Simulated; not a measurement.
# Au4Cr4S8, PBE: a self-consistent calculation at fixed positions

Program: an electronic-structure code (development build), plane waves with its own PAW datasets. The cell is disordered. It was generated, and needn't be a real material.

## Input

Lengths are in Å, energies in eV and positions fractional. Keys for the starting density, mixing and convergence are left out.

```yaml
crystal:
  lattice:
    - [6.712884, -0.004689, 1.138073]
    - [0.07747, 7.618993, -0.048166]
    - [0.804815, 0.927514, 6.599348]
  atoms:
    - { symbol: Au, position: [0.289595, 0.702795, 0.76739] }
    - { symbol: Au, position: [0.575083, 0.182669, 0.581796] }
    - { symbol: Au, position: [0.997086, 0.006168, 0.195427] }
    - { symbol: Au, position: [0.956651, 0.73263, 0.561602] }
    - { symbol: Cr, position: [0.563658, 0.622085, 0.366537] }
    - { symbol: Cr, position: [0.627621, 0.551568, 0.921383] }
    - { symbol: Cr, position: [0.197612, 0.388054, 0.582596] }
    - { symbol: Cr, position: [0.354303, 0.968748, 0.367902] }
    - { symbol: S, position: [0.926003, 0.691698, 0.065622] }
    - { symbol: S, position: [0.894394, 0.419429, 0.385905] }
    - { symbol: S, position: [0.157843, 0.041864, 0.768702] }
    - { symbol: S, position: [0.385341, 0.191366, 0.998613] }
    - { symbol: S, position: [0.688091, 0.917653, 0.845525] }
    - { symbol: S, position: [0.714163, 0.2524, 0.15237] }
    - { symbol: S, position: [0.083195, 0.391064, 0.010617] }
    - { symbol: S, position: [0.242718, 0.680374, 0.192507] }
kpoints:
  mp_grid: { grid: [3, 3, 3], shift: [0.5, 0.5, 0.0] }
magnetization:
  spin_polarized: false
scf:
  occupations: { method: fermi_dirac }
  lower_state_search: "off"
hamiltonian:
  pseudopotentials: { kind: paw }
  xc: pbe
basis:
  ecutwfc: 420
```

## Result

- Free energy: -73308.8915 eV per cell, -4581.8057 eV per atom (its zero depends on the PAW datasets)
- Energy extrapolated to zero smearing: -73308.4310 eV per cell
- Valence electrons: 180
- k-points at the start of the run: 14
- Spin: not polarised

Electrons near each atom are the smooth valence density's integral over a sphere (radii in Å: Au 1.40, Cr 1.40, S 1.32). The spheres may overlap, only waves up to 11 Å⁻¹ are summed, and the values aren't ionic charges.

| Atom | Electrons |
|---|---|
| Au 1 | 17.72 |
| Au 2 | 17.65 |
| Au 3 | 17.67 |
| Au 4 | 17.67 |
| Cr 5 | 12.75 |
| Cr 6 | 12.70 |
| Cr 7 | 12.71 |
| Cr 8 | 12.71 |
| S 9 | 5.17 |
| S 10 | 5.12 |
| S 11 | 5.06 |
| S 12 | 5.04 |
| S 13 | 4.98 |
| S 14 | 5.06 |
| S 15 | 5.11 |
| S 16 | 5.11 |

Long-wave Fourier components of the smooth valence density, as its integral over the cell times exp(-iG·r), in electrons:

| h k l | d, Å | Re | Im |
|---|---|---|---|
| 0 1 0 | 7.548 | -2.35 | 19.7 |
| 1 0 0 | 6.528 | -1.05 | -11.9 |
| 0 0 1 | 6.379 | -20.9 | 4.02 |
| 1 0 1 | 5.391 | 15.8 | -5.10 |
| 0 1 1 | 5.237 | -6.92 | -15.5 |
| 1 -1 0 | 5.015 | 1.07 | -17.2 |
| 1 1 0 | 4.864 | 13.6 | 6.39 |
| 1 1 1 | 4.586 | -7.25 | -26.6 |
| 0 1 -1 | 4.574 | 3.06 | 16.8 |
| 1 -1 1 | 4.212 | 11.9 | -3.59 |
| 1 0 -1 | 4.027 | -4.93 | 15.7 |
| 0 2 0 | 3.774 | -3.52 | -24.2 |
| 1 -1 -1 | 3.719 | 18.0 | 22.7 |
| 0 2 1 | 3.462 | 19.1 | -28.7 |

This state isn't known to be the ground state.
